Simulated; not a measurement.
# Se4As4Nd4, LDA: a self-consistent calculation at fixed positions

Program: an electronic-structure code (development build), plane waves with its own PAW datasets. The cell is a slab in vacuum. It was generated, and needn't be a real material.

## Input

Lengths are in Å, energies in eV and positions fractional. Keys for the starting density, mixing and convergence are left out.

```yaml
crystal:
  lattice:
    - [17.764976, 0.0, 0.0]
    - [-0.91831, 5.625945, 0.0]
    - [0.0, 0.0, 19.65331508]
  atoms:
    - { symbol: Se, position: [0.192026, 0.593775, 0.47587324] }
    - { symbol: Se, position: [0.706256, 0.348902, 0.54741776] }
    - { symbol: Se, position: [0.829113, 0.920191, 0.52908468] }
    - { symbol: Se, position: [0.320812, 0.16298, 0.45475623] }
    - { symbol: As, position: [0.999711, 0.247525, 0.43249701] }
    - { symbol: As, position: [0.509174, 0.031506, 0.49970759] }
    - { symbol: As, position: [0.025221, 0.266391, 0.56750299] }
    - { symbol: As, position: [0.517562, 0.510188, 0.50345962] }
    - { symbol: Nd, position: [0.364769, 0.667551, 0.4475735] }
    - { symbol: Nd, position: [0.879928, 0.468685, 0.51735885] }
    - { symbol: Nd, position: [0.658303, 0.846328, 0.55437614] }
    - { symbol: Nd, position: [0.153215, 0.088934, 0.47973161] }
kpoints:
  mp_grid: { grid: [1, 3, 1], shift: [0.0, 0.5, 0.0] }
magnetization:
  spin_polarized: false
scf:
  occupations: { method: fermi_dirac, width: 0.1341 }
  lower_state_search: "off"
hamiltonian:
  pseudopotentials: { kind: paw }
  xc: lda
efield:
  axis: 3
  dipole_correction: true
  amplitude: -0.052
basis:
  ecutwfc: 420
```

## Result

- Free energy: -69202.0857 eV per cell, -5766.8405 eV per atom (its zero depends on the PAW datasets)
- Energy extrapolated to zero smearing: -69200.1849 eV per cell
- Valence electrons: 180
- k-points at the start of the run: 2
- Spin: not polarised

Electrons near each atom are the smooth valence density's integral over a sphere (radii in Å: Se 1.40, As 1.40, Nd 1.40). The spheres may overlap, only waves up to 11 Å⁻¹ are summed, and the values aren't ionic charges.

| Atom | Electrons |
|---|---|
| Se 1 | 14.97 |
| Se 2 | 14.95 |
| Se 3 | 14.96 |
| Se 4 | 14.99 |
| As 5 | 13.75 |
| As 6 | 13.73 |
| As 7 | 13.75 |
| As 8 | 13.76 |
| Nd 9 | 11.45 |
| Nd 10 | 11.43 |
| Nd 11 | 11.45 |
| Nd 12 | 11.45 |

Long-wave Fourier components of the smooth valence density, as its integral over the cell times exp(-iG·r), in electrons:

| h k l | d, Å | Re | Im |
|---|---|---|---|
| 0 0 1 | 19.653 | -171 | 0.94 |
| 1 0 0 | 17.533 | 3.33 | -0.39 |
| 1 0 1 | 13.083 | -23.1 | 1.70 |
| 1 0 -1 | 13.083 | 19.7 | -0.88 |
| 0 0 2 | 9.827 | 148 | -1.68 |
| 2 0 0 | 8.767 | 3.24 | -0.92 |
| 1 0 2 | 8.572 | 36.9 | -2.88 |
| 1 0 -2 | 8.572 | -42.4 | 1.93 |
| 2 0 1 | 8.006 | 5.89 | -0.70 |
| 2 0 -1 | 8.006 | -10.8 | 2.18 |
| 0 0 3 | 6.551 | -114 | 2.07 |
| 2 0 2 | 6.542 | -14.2 | 2.20 |
| 2 0 -2 | 6.542 | 15.0 | -2.77 |
| 1 0 3 | 6.137 | -43.8 | 3.77 |

This state isn't known to be the ground state.
